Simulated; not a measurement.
# NaCuS2, HSE06: a self-consistent calculation at fixed positions

Program: an electronic-structure code (development build), plane waves with its own PAW datasets. The cell is a known structure type with other elements put in, then strained and with its atoms displaced. It was generated, and needn't be a real material.

## Input

Lengths are in Å, energies in eV and positions fractional. Keys for the starting density, mixing and convergence are left out.

```yaml
crystal:
  lattice:
    - [3.613307, 0.011322, 0.009093]
    - [-1.796849, 3.120301, -0.016003]
    - [-1.786879, 1.012313, 6.49844]
  atoms:
    - { symbol: Na, position: [0.467571, 0.504826, 0.490843] }
    - { symbol: Cu, position: [0.934747, 0.900858, 0.999915], spin: 1.0 }
    - { symbol: S, position: [0.23742, 0.799247, 0.76948] }
    - { symbol: S, position: [0.819111, 0.303878, 0.223453] }
kpoints:
  mp_grid: { grid: [6, 6, 3], shift: [0, 0, 0] }
magnetization:
  spin_polarized: true
scf:
  occupations: { method: fermi_dirac }
hamiltonian:
  pseudopotentials: { kind: paw }
  xc: hse06
basis:
  ecutwfc: 420
```

## Result

- Free energy: -9916.3634 eV per cell, -2479.0908 eV per atom (its zero depends on the PAW datasets)
- Energy extrapolated to zero smearing: -9916.3446 eV per cell
- Valence electrons: 40
- k-points at the start of the run: 56
- Spin: collinear
- Total spin moment of the cell: about 2.0 μB

Electrons near each atom are the smooth valence density's integral over a sphere (radii in Å: Na 1.40, Cu 1.40, S 1.32). The spheres may overlap, only waves up to 11 Å⁻¹ are summed, and the values aren't ionic charges. The spin moments are the program's own, from other spheres that don't overlap.

| Atom | Electrons | Spin moment, μB |
|---|---|---|
| Na 1 | 8.44 | 0.01 |
| Cu 2 | 18.46 | 0.56 |
| S 3 | 5.23 | 0.50 |
| S 4 | 5.28 | 0.45 |

Long-wave Fourier components of the smooth valence density, as its integral over the cell times exp(-iG·r), in electrons:

| h k l | d, Å | Re | Im |
|---|---|---|---|
| 0 0 1 | 6.507 | 11.0 | -0.43 |
| 0 0 2 | 3.253 | 16.1 | 0.54 |
| 1 0 0 | 3.098 | 8.26 | 4.25 |
| 0 1 0 | 3.090 | 5.07 | 8.80 |
| 1 -1 -1 | 3.077 | 5.63 | -4.57 |
| 1 0 -1 | 2.986 | 15.1 | 7.71 |
| 1 -1 0 | 2.979 | 15.6 | -2.29 |
| 0 1 1 | 2.970 | 13.5 | 10.2 |
| 0 1 -1 | 2.641 | 21.1 | 6.09 |
| 1 0 1 | 2.640 | 22.5 | 6.44 |
| 1 -1 -2 | 2.619 | 22.9 | -1.81 |
| 1 -1 1 | 2.447 | 7.31 | -4.46 |
| 1 0 -2 | 2.444 | 4.29 | 5.07 |
| 0 1 2 | 2.431 | 3.71 | 7.38 |

This state isn't known to be the ground state.
